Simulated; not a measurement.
# CoF6Zn, PBE +U: a self-consistent calculation at fixed positions

Program: an electronic-structure code (development build), plane waves with its own PAW datasets. The cell is a known structure type with other elements put in, then strained and with its atoms displaced. It was generated, and needn't be a real material.

## Input

Lengths are in Å, energies in eV and positions fractional. Keys for the starting density, mixing and convergence are left out.

```yaml
crystal:
  lattice:
    - [2.498666, 4.238266, 0.006796]
    - [-2.569335, 4.279067, 0.031801]
    - [0.000426, -2.818498, 4.401255]
  atoms:
    - { symbol: Co, position: [0.983947, 0.992518, 0.013919] }
    - { symbol: F, position: [0.210282, 0.661286, 0.748285] }
    - { symbol: F, position: [0.854847, 0.262658, 0.74831] }
    - { symbol: F, position: [0.673139, 0.861948, 0.740798] }
    - { symbol: F, position: [0.789347, 0.356984, 0.257451] }
    - { symbol: F, position: [0.176749, 0.750552, 0.253343] }
    - { symbol: F, position: [0.366304, 0.153736, 0.252779] }
    - { symbol: Zn, position: [0.508588, 0.502363, 0.495244] }
kpoints:
  mp_grid: { grid: [5, 4, 4], shift: [0.5, 0.5, 0.0] }
magnetization:
  spin_polarized: true
scf:
  occupations: { method: fermi_dirac }
hamiltonian:
  pseudopotentials: { kind: paw }
  xc: pbe
  hubbard:
    projectors: all-electron-ortho-atomic
    sites: [{ species: Co, l: d, u_eff: 5.23 }]
basis:
  ecutwfc: 420
```

## Result

- Free energy: -13289.5044 eV per cell, -1661.1881 eV per atom (its zero depends on the PAW datasets)
- Energy extrapolated to zero smearing: -13289.4711 eV per cell
- Valence electrons: 71
- k-points at the start of the run: 40
- Spin: collinear
- Total spin moment of the cell: about 3.0 μB

Electrons near each atom are the smooth valence density's integral over a sphere (radii in Å: Co 1.39, F 0.96, Zn 1.40). The spheres may overlap, only waves up to 11 Å⁻¹ are summed, and the values aren't ionic charges. The spin moments are the program's own, from other spheres that don't overlap.

| Atom | Electrons | Spin moment, μB |
|---|---|---|
| Co 1 | 18.02 | 2.73 |
| F 2 | 6.69 | -0.01 |
| F 3 | 6.69 | -0.08 |
| F 4 | 6.79 | 0.10 |
| F 5 | 6.74 | 0.06 |
| F 6 | 6.79 | 0.04 |
| F 7 | 6.70 | -0.05 |
| Zn 8 | 12.34 | -0.17 |

Eigenvalues of the Hubbard occupation matrices (spin up; spin down):

- Co 1 3d: 0.92 0.96 0.99 1.00 1.00; 0.13 0.15 0.27 0.32 1.00

Long-wave Fourier components of the smooth valence density, as its integral over the cell times exp(-iG·r), in electrons:

| h k l | d, Å | Re | Im |
|---|---|---|---|
| 0 0 1 | 4.414 | 3.32 | -1.51 |
| 0 1 0 | 4.180 | 4.24 | 0.80 |
| 1 0 0 | 4.106 | 6.84 | 2.09 |
| 1 1 -1 | 4.043 | 7.05 | 4.44 |
| 0 1 -1 | 3.634 | 29.1 | 0.81 |
| 1 0 -1 | 3.627 | 30.0 | -0.92 |
| 1 1 0 | 3.596 | 27.6 | 1.58 |
| 0 1 1 | 2.659 | 12.9 | 0.05 |
| 1 0 1 | 2.623 | 12.1 | 1.55 |
| 1 1 -2 | 2.602 | 13.0 | 1.71 |
| 1 -1 0 | 2.534 | 3.98 | 0.02 |
| 1 2 -1 | 2.494 | 4.65 | 5.21 |
| 2 1 -1 | 2.460 | 8.85 | 4.41 |
| 1 0 -2 | 2.262 | 0.77 | 3.30 |

This state isn't known to be the ground state.
